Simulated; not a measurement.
# Bi2O4ILa, r2SCAN: a self-consistent calculation at fixed positions

Program: an electronic-structure code (development build), plane waves with its own PAW datasets. The cell is a known structure type with other elements put in, at an estimated volume, with no exact symmetry. It was generated, and needn't be a real material.

## Input

Lengths are in Å, energies in eV and positions fractional. Keys for the starting density, mixing and convergence are left out.

```yaml
crystal:
  lattice:
    - [3.87823532, 0.03721759, 0.00058697]
    - [0.03721759, 3.8329365, -0.02279714]
    - [0.00142861, -0.05554584, 9.45936104]
  atoms:
    - { symbol: Bi, position: [0.500474, 0.516797, 0.73889] }
    - { symbol: Bi, position: [0.505695, 0.501003, 0.27244] }
    - { symbol: O, position: [0.506455, 0.997892, 0.85213] }
    - { symbol: O, position: [9.9e-05, 0.49663, 0.852234] }
    - { symbol: O, position: [0.483158, 0.003426, 0.133114] }
    - { symbol: O, position: [0.988192, 0.500145, 0.143129] }
    - { symbol: I, position: [0.003314, 0.999714, 0.503363] }
    - { symbol: La, position: [0.994853, 0.004708, 0.005397] }
kpoints:
  mp_grid: { grid: [5, 5, 2], shift: [0.5, 0.0, 0.5] }
magnetization:
  spin_polarized: false
scf:
  occupations: { method: fermi_dirac }
  lower_state_search: "off"
hamiltonian:
  pseudopotentials: { kind: paw }
  xc: r2scan
basis:
  ecutwfc: 500
```

## Result

- Free energy: -40893.7511 eV per cell, -5111.7189 eV per atom (its zero depends on the PAW datasets)
- Energy extrapolated to zero smearing: -40893.7511 eV per cell
- Valence electrons: 82
- k-points at the start of the run: 25
- Spin: not polarised

Electrons near each atom are the smooth valence density's integral over a sphere (radii in Å: Bi 1.40, O 0.95, I 1.40, La 1.40). The spheres may overlap, only waves up to 11 Å⁻¹ are summed, and the values aren't ionic charges.

| Atom | Electrons |
|---|---|
| Bi 1 | 12.80 |
| Bi 2 | 12.63 |
| O 3 | 5.78 |
| O 4 | 5.77 |
| O 5 | 5.76 |
| O 6 | 5.76 |
| I 7 | 15.17 |
| La 8 | 8.52 |

Long-wave Fourier components of the smooth valence density, as the integral over the cell of the density times exp(-iG·r), in electrons:

| h k l | d, Å | Re | Im |
|---|---|---|---|
| 0 0 1 | 9.459 | 5.50 | 0.60 |
| 0 0 2 | 4.729 | -5.88 | 0.20 |
| 1 0 0 | 3.878 | -1.33 | 0.35 |
| 0 1 0 | 3.832 | -1.31 | 0.78 |
| 1 0 1 | 3.588 | -4.37 | 0.12 |
| 1 0 -1 | 3.587 | -4.45 | 0.62 |
| 0 1 -1 | 3.567 | -3.02 | -0.58 |
| 0 1 1 | 3.537 | -4.88 | -0.11 |
| 0 0 3 | 3.153 | -17.8 | -1.90 |
| 1 0 2 | 2.999 | 28.6 | -2.08 |
| 1 0 -2 | 2.998 | 29.3 | 1.22 |
| 0 1 -2 | 2.995 | 30.0 | 0.91 |
| 0 1 2 | 2.960 | 29.6 | -2.73 |
| 1 1 0 | 2.752 | 9.89 | -1.88 |

This state isn't known to be the ground state.
